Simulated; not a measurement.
# Au4La4, a composed functional: a self-consistent calculation at fixed positions

Program: an electronic-structure code (development build), plane waves with its own PAW datasets. The cell is a known structure type with other elements put in, at an estimated volume. It was generated, and needn't be a real material.

## Input

Lengths are in Å, energies in eV and positions fractional. Keys for the starting density, mixing and convergence are left out.

```yaml
crystal:
  lattice:
    - [5.751541, 0.0, 0.0]
    - [0.0, 5.751541, 0.0]
    - [0.0, 0.0, 5.751541]
  atoms:
    - { symbol: Au, position: [0.15, 0.15, 0.15] }
    - { symbol: Au, position: [0.35, 0.85, 0.65] }
    - { symbol: Au, position: [0.65, 0.35, 0.85] }
    - { symbol: Au, position: [0.85, 0.65, 0.35] }
    - { symbol: La, position: [0.844, 0.844, 0.844] }
    - { symbol: La, position: [0.656, 0.156, 0.344] }
    - { symbol: La, position: [0.344, 0.656, 0.156] }
    - { symbol: La, position: [0.156, 0.344, 0.656] }
kpoints:
  mp_grid: { grid: [2, 2, 2], shift: [0, 0, 0] }
magnetization:
  spin_polarized: false
scf:
  occupations: { method: fermi_dirac }
hamiltonian:
  pseudopotentials: { kind: paw }
  xc: { exchange: pbe, correlation: pbe, exx: { coeff: 0.263 } }
basis:
  ecutwfc: 420
```

## Result

The hybrid ran on the mesh above. Its free energy and density were then corrected to a 3×3×3 mesh, by adding the change that a PBE run showed between the two meshes.

- Free energy: -77615.2079 eV per cell, -9701.9010 eV per atom (its zero depends on the PAW datasets)
- Valence electrons: 120
- k-points at the start of the run: 4
- Spin: not polarised

Electrons near each atom are the smooth valence density's integral over a sphere (radii in Å: Au 1.40, La 1.40). The spheres may overlap, only waves up to 11 Å⁻¹ are summed, and the values aren't ionic charges.

| Atom | Electrons |
|---|---|
| Au 1 | 18.00 |
| Au 2 | 18.00 |
| Au 3 | 18.00 |
| Au 4 | 18.00 |
| La 5 | 8.32 |
| La 6 | 8.32 |
| La 7 | 8.32 |
| La 8 | 8.32 |

Long-wave Fourier components of the smooth valence density, as its integral over the cell times exp(-iG·r), in electrons:

| h k l | d, Å | Re | Im |
|---|---|---|---|
| 0 1 1 | 4.067 | 0.00 | -16.5 |
| 0 1 -1 | 4.067 | 0.00 | -16.5 |
| 1 0 1 | 4.067 | 0.00 | -16.5 |
| 1 0 -1 | 4.067 | 0.00 | 16.5 |
| 1 1 0 | 4.067 | 0.00 | -16.5 |
| 1 -1 0 | 4.067 | 0.00 | -16.5 |
| 1 1 1 | 3.321 | 13.6 | 16.4 |
| 1 1 -1 | 3.321 | 13.6 | -16.4 |
| 1 -1 1 | 3.321 | 13.6 | -16.4 |
| 1 -1 -1 | 3.321 | 13.6 | 16.4 |
| 0 0 2 | 2.876 | -19.5 | 0.00 |
| 0 2 0 | 2.876 | -19.5 | 0.00 |
| 2 0 0 | 2.876 | -19.5 | 0.00 |
| 0 1 2 | 2.572 | 0.00 | -16.3 |

This state isn't known to be the ground state.
